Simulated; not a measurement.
# YbRh2Ge2, PBE: a self-consistent calculation at fixed positions

Program: an electronic-structure code (development build), plane waves with its own PAW datasets. The cell is a known structure type with other elements put in, at an estimated volume. It was generated, and needn't be a real material.

## Input

Lengths are in Å, energies in eV and positions fractional. Keys for the starting density, mixing and convergence are left out.

```yaml
crystal:
  lattice:
    - [0.0, 4.07739253, 0.0]
    - [4.07739253, 0.0, 0.0]
    - [2.03869626, 2.03869626, -5.08243944]
  atoms:
    - { symbol: Yb, position: [0.0, 0.0, 0.0] }
    - { symbol: Rh, position: [0.75, 0.25, 0.5] }
    - { symbol: Rh, position: [0.25, 0.75, 0.5] }
    - { symbol: Ge, position: [0.375, 0.375, 0.25] }
    - { symbol: Ge, position: [0.625, 0.625, 0.75] }
kpoints:
  mp_grid: { grid: [5, 5, 4], shift: [0.5, 0.5, 0.0] }
magnetization:
  spin_polarized: false
scf:
  occupations: { method: cold, width: 0.0299 }
  lower_state_search: "off"
hamiltonian:
  pseudopotentials: { kind: paw }
  xc: pbe
basis:
  ecutwfc: 420
```

## Result

- Free energy: -35194.6815 eV per cell, -7038.9363 eV per atom (its zero depends on the PAW datasets)
- Energy extrapolated to zero smearing: -35194.6814 eV per cell
- Valence electrons: 86
- k-points at the start of the run: 33
- Spin: not polarised

Electrons near each atom are the smooth valence density's integral over a sphere (radii in Å: Yb 1.40, Rh 1.40, Ge 1.40). The spheres may overlap, only waves up to 11 Å⁻¹ are summed, and the values aren't ionic charges.

| Atom | Electrons |
|---|---|
| Yb 1 | 22.09 |
| Rh 2 | 16.59 |
| Rh 3 | 16.59 |
| Ge 4 | 13.53 |
| Ge 5 | 13.53 |

Long-wave Fourier components of the smooth valence density, as its integral over the cell times exp(-iG·r), in electrons:

| h k l | d, Å | Re | Im |
|---|---|---|---|
| 0 0 1 | 5.082 | -8.17 | 0.00 |
| 0 1 0 | 3.784 | 3.15 | 0.00 |
| 0 1 1 | 3.784 | 3.15 | 0.00 |
| 1 0 0 | 3.784 | 3.15 | 0.00 |
| 1 0 1 | 3.784 | 3.15 | 0.00 |
| 1 1 1 | 2.883 | 14.2 | 0.00 |
| 1 -1 0 | 2.883 | 14.2 | 0.00 |
| 0 1 2 | 2.606 | 27.5 | 0.00 |
| 0 1 -1 | 2.606 | 27.5 | 0.00 |
| 1 0 2 | 2.606 | 27.5 | 0.00 |
| 1 0 -1 | 2.606 | 27.5 | 0.00 |
| 0 0 2 | 2.541 | 15.3 | 0.00 |
| 1 1 0 | 2.508 | 32.6 | 0.00 |
| 1 1 2 | 2.508 | 32.6 | 0.00 |

This state isn't known to be the ground state.
